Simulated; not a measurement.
# Fe6Al4Ge5, a composed functional: a self-consistent calculation at fixed positions

Program: an electronic-structure code (development build), plane waves with its own PAW datasets. The cell is a crystal's, with a point defect. It was generated, and needn't be a real material.

## Input

Lengths are in Å, energies in eV and positions fractional. Keys for the starting density, mixing and convergence are left out.

```yaml
crystal:
  lattice:
    - [4.60915, -0.098054, 0.166886]
    - [-1.352411, 6.671917, -0.131938]
    - [-1.748879, -2.107821, 6.848015]
  atoms:
    - { symbol: Fe, position: [0.024273, 0.2858, 0.425688] }
    - { symbol: Fe, position: [0.970194, 0.718676, 0.579115] }
    - { symbol: Fe, position: [0.132966, 0.331067, 0.068133] }
    - { symbol: Fe, position: [0.848275, 0.690332, 0.946878] }
    - { symbol: Fe, position: [0.370856, 0.035858, 0.23199] }
    - { symbol: Fe, position: [0.616172, 0.958263, 0.753682] }
    - { symbol: Al, position: [0.05564, 0.648531, 0.262295] }
    - { symbol: Al, position: [0.931619, 0.343878, 0.705166] }
    - { symbol: Al, position: [0.397661, 0.683213, 0.037134] }
    - { symbol: Al, position: [0.583265, 0.30997, 0.94471] }
    - { symbol: Ge, position: [0.269222, 0.052435, 0.538473] }
    - { symbol: Ge, position: [0.736597, 0.937479, 0.457124] }
    - { symbol: Ge, position: [0.544194, 0.409172, 0.365132] }
    - { symbol: Ge, position: [0.809272, 0.015221, 0.114464] }
    - { symbol: Ge, position: [0.149719, 0.980252, 0.883152] }
kpoints:
  mp_grid: { grid: [4, 3, 3], shift: [0.0, 0.5, 0.0] }
magnetization:
  spin_polarized: false
scf:
  occupations: { method: fermi_dirac }
  lower_state_search: "off"
hamiltonian:
  pseudopotentials: { kind: paw }
  xc:
    exchange: { pbe: { weight: 1.0, kappa: 1.055, mu: 0.2377 } }
    correlation: pbe
basis:
  ecutwfc: 420
```

## Result

- Free energy: -50635.4625 eV per cell, -3375.6975 eV per atom (its zero depends on the PAW datasets)
- Energy extrapolated to zero smearing: -50635.2468 eV per cell
- Valence electrons: 178
- k-points at the start of the run: 19
- Spin: not polarised

Electrons near each atom are the smooth valence density's integral over a sphere (radii in Å: Fe 1.40, Al 1.40, Ge 1.40). The spheres may overlap, only waves up to 11 Å⁻¹ are summed, and the values aren't ionic charges.

| Atom | Electrons |
|---|---|
| Fe 1 | 16.10 |
| Fe 2 | 15.97 |
| Fe 3 | 16.12 |
| Fe 4 | 16.09 |
| Fe 5 | 16.20 |
| Fe 6 | 16.02 |
| Al 7 | 2.36 |
| Al 8 | 2.35 |
| Al 9 | 2.50 |
| Al 10 | 2.39 |
| Ge 11 | 13.49 |
| Ge 12 | 13.50 |
| Ge 13 | 13.10 |
| Ge 14 | 13.55 |
| Ge 15 | 13.53 |

Long-wave Fourier components of the smooth valence density, as its integral over the cell times exp(-iG·r), in electrons:

| h k l | d, Å | Re | Im |
|---|---|---|---|
| 0 0 1 | 6.880 | -7.42 | -10.5 |
| 0 1 0 | 6.320 | 43.9 | -4.32 |
| 0 1 -1 | 5.589 | 27.9 | -3.52 |
| 1 0 0 | 4.336 | 22.0 | 5.21 |
| 1 0 -1 | 4.211 | 14.5 | -8.99 |
| 1 -1 0 | 4.170 | 15.6 | -6.62 |
| 0 1 1 | 4.072 | -30.5 | 13.0 |
| 1 -1 -1 | 3.655 | -4.11 | 9.66 |
| 0 1 -2 | 3.509 | -17.5 | 10.9 |
| 1 -1 1 | 3.484 | 16.5 | 2.44 |
| 0 0 2 | 3.440 | 26.8 | 6.21 |
| 1 1 -1 | 3.371 | 2.59 | 4.87 |
| 1 0 1 | 3.293 | -1.44 | 6.23 |
| 0 2 -1 | 3.280 | -2.75 | -1.98 |

This state isn't known to be the ground state.
